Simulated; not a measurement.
# S8CsRbNd4Cu2, r2SCAN: a self-consistent calculation at fixed positions

Program: an electronic-structure code (development build), plane waves with its own PAW datasets. The cell is a crystal's, with a point defect. It was generated, and needn't be a real material.

## Input

Lengths are in Å, energies in eV and positions fractional. Keys for the starting density, mixing and convergence are left out.

```yaml
crystal:
  lattice:
    - [4.20236, -0.016128, -0.025749]
    - [2.128786, -7.000478, -0.276701]
    - [0.088211, -0.528031, -13.958705]
  atoms:
    - { symbol: S, position: [0.999119, 0.995155, 0.996577] }
    - { symbol: S, position: [0.976941, 0.998174, 0.494795] }
    - { symbol: Cs, position: [0.082537, 0.787181, 0.751004] }
    - { symbol: Rb, position: [0.908295, 0.203416, 0.250171] }
    - { symbol: Nd, position: [0.342097, 0.272285, 0.936066] }
    - { symbol: Nd, position: [0.643276, 0.722384, 0.431071] }
    - { symbol: Nd, position: [0.646014, 0.726959, 0.063528] }
    - { symbol: Nd, position: [0.371513, 0.275232, 0.553437] }
    - { symbol: S, position: [0.260082, 0.488488, 0.388117] }
    - { symbol: S, position: [0.750079, 0.516674, 0.893359] }
    - { symbol: S, position: [0.696248, 0.522692, 0.611156] }
    - { symbol: S, position: [0.271399, 0.473018, 0.109972] }
    - { symbol: S, position: [0.422996, 0.151821, 0.750002] }
    - { symbol: S, position: [0.589114, 0.858003, 0.251231] }
    - { symbol: Cu, position: [0.822219, 0.332748, 0.748638] }
    - { symbol: Cu, position: [0.154488, 0.675793, 0.250206] }
kpoints:
  mp_grid: { grid: [5, 3, 2], shift: [0.0, 0.5, 0.5] }
magnetization:
  spin_polarized: false
scf:
  occupations: { method: fermi_dirac }
  lower_state_search: standard
hamiltonian:
  pseudopotentials: { kind: paw }
  xc: r2scan
basis:
  ecutwfc: 500
```

## Result

- Free energy: -58871.7549 eV per cell, -3679.4847 eV per atom (its zero depends on the PAW datasets)
- Energy extrapolated to zero smearing: -58871.0359 eV per cell
- Valence electrons: 160
- k-points at the start of the run: 15
- Spin: not polarised

Electrons near each atom are the smooth valence density's integral over a sphere (radii in Å: S 1.32, Cs 1.40, Rb 1.40, Nd 1.40, Cu 1.40). The spheres may overlap, only waves up to 11 Å⁻¹ are summed, and the values aren't ionic charges.

| Atom | Electrons |
|---|---|
| S 1 | 5.34 |
| S 2 | 5.30 |
| Cs 3 | 6.73 |
| Rb 4 | 7.48 |
| Nd 5 | 11.47 |
| Nd 6 | 11.50 |
| Nd 7 | 11.45 |
| Nd 8 | 11.46 |
| S 9 | 5.53 |
| S 10 | 5.45 |
| S 11 | 5.45 |
| S 12 | 5.40 |
| S 13 | 5.41 |
| S 14 | 5.45 |
| Cu 15 | 18.57 |
| Cu 16 | 18.59 |

Long-wave Fourier components of the smooth valence density, as its integral over the cell times exp(-iG·r), in electrons:

| h k l | d, Å | Re | Im |
|---|---|---|---|
| 0 0 1 | 13.928 | -0.17 | -1.44 |
| 0 1 0 | 6.977 | -24.3 | 0.21 |
| 0 0 2 | 6.964 | -13.4 | 2.13 |
| 0 1 1 | 6.436 | 41.9 | -1.21 |
| 0 1 -1 | 6.058 | -40.5 | 1.44 |
| 0 1 2 | 5.126 | 8.57 | -0.48 |
| 0 1 -2 | 4.753 | 8.82 | -1.11 |
| 0 0 3 | 4.643 | 0.17 | -0.38 |
| 1 1 0 | 4.032 | 1.62 | 1.93 |
| 1 0 0 | 4.016 | 2.64 | 2.77 |
| 0 1 3 | 4.007 | 4.89 | 3.91 |
| 1 1 1 | 3.907 | 15.3 | -0.34 |
| 1 0 -1 | 3.869 | 19.9 | 1.67 |
| 1 0 1 | 3.848 | -15.7 | -3.77 |

This state isn't known to be the ground state.
